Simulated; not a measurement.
# Y2O2Br2, r2SCAN: a self-consistent calculation at fixed positions

Program: an electronic-structure code (development build), plane waves with its own PAW datasets. The cell is a known structure type with other elements put in, then strained and with its atoms displaced. It was generated, and needn't be a real material.

## Input

Lengths are in Å, energies in eV and positions fractional. Keys for the starting density, mixing and convergence are left out.

```yaml
crystal:
  lattice:
    - [3.881493, -0.022671, 0.013076]
    - [-0.022671, 3.892726, 0.007896]
    - [0.024801, 0.014976, 7.441767]
  atoms:
    - { symbol: "Y", position: [0.99162, 0.503606, 0.159845] }
    - { symbol: "Y", position: [0.497169, 0.992364, 0.841375] }
    - { symbol: O, position: [0.001282, 0.997297, 0.99621] }
    - { symbol: O, position: [0.49933, 0.491607, 0.996545] }
    - { symbol: Br, position: [0.014383, 0.499232, 0.638573] }
    - { symbol: Br, position: [0.504892, 0.003191, 0.35701] }
kpoints:
  mp_grid: { grid: [5, 5, 3], shift: [0.0, 0.5, 0.0] }
magnetization:
  spin_polarized: false
scf:
  occupations: { method: fermi_dirac }
  lower_state_search: "off"
hamiltonian:
  pseudopotentials: { kind: paw }
  xc: r2scan
total_charge: -1
basis:
  ecutwfc: 500
```

## Result

- Free energy: -14443.7417 eV per cell, -2407.2903 eV per atom (its zero depends on the PAW datasets)
- Energy extrapolated to zero smearing: -14443.6725 eV per cell
- Valence electrons: 49
- k-points at the start of the run: 38
- Spin: not polarised

Electrons near each atom are the smooth valence density's integral over a sphere (radii in Å: Y 1.40, O 0.95, Br 1.40). The spheres may overlap, only waves up to 11 Å⁻¹ are summed, and the values aren't ionic charges.

| Atom | Electrons |
|---|---|
| Y 1 | 9.05 |
| Y 2 | 9.09 |
| O 3 | 5.80 |
| O 4 | 5.80 |
| Br 5 | 6.26 |
| Br 6 | 6.26 |

Long-wave Fourier components of the smooth valence density, as its integral over the cell times exp(-iG·r), in electrons:

| h k l | d, Å | Re | Im |
|---|---|---|---|
| 0 0 1 | 7.442 | 14.1 | 0.12 |
| 0 1 0 | 3.893 | 0.00 | 0.19 |
| 1 0 0 | 3.881 | -0.02 | -0.07 |
| 0 0 2 | 3.721 | 3.36 | 0.46 |
| 0 1 1 | 3.455 | -0.05 | 4.72 |
| 1 0 1 | 3.451 | 0.60 | -4.42 |
| 0 1 -1 | 3.443 | 0.29 | -4.49 |
| 1 0 -1 | 3.432 | -0.83 | 4.79 |
| 1 -1 0 | 2.765 | -5.84 | -0.28 |
| 1 1 0 | 2.732 | -5.65 | 0.15 |
| 0 1 2 | 2.695 | -0.13 | 12.7 |
| 1 0 2 | 2.695 | 0.08 | -13.0 |
| 0 1 -2 | 2.684 | 0.01 | -13.2 |
| 1 0 -2 | 2.677 | 0.04 | 12.7 |

This state isn't known to be the ground state.
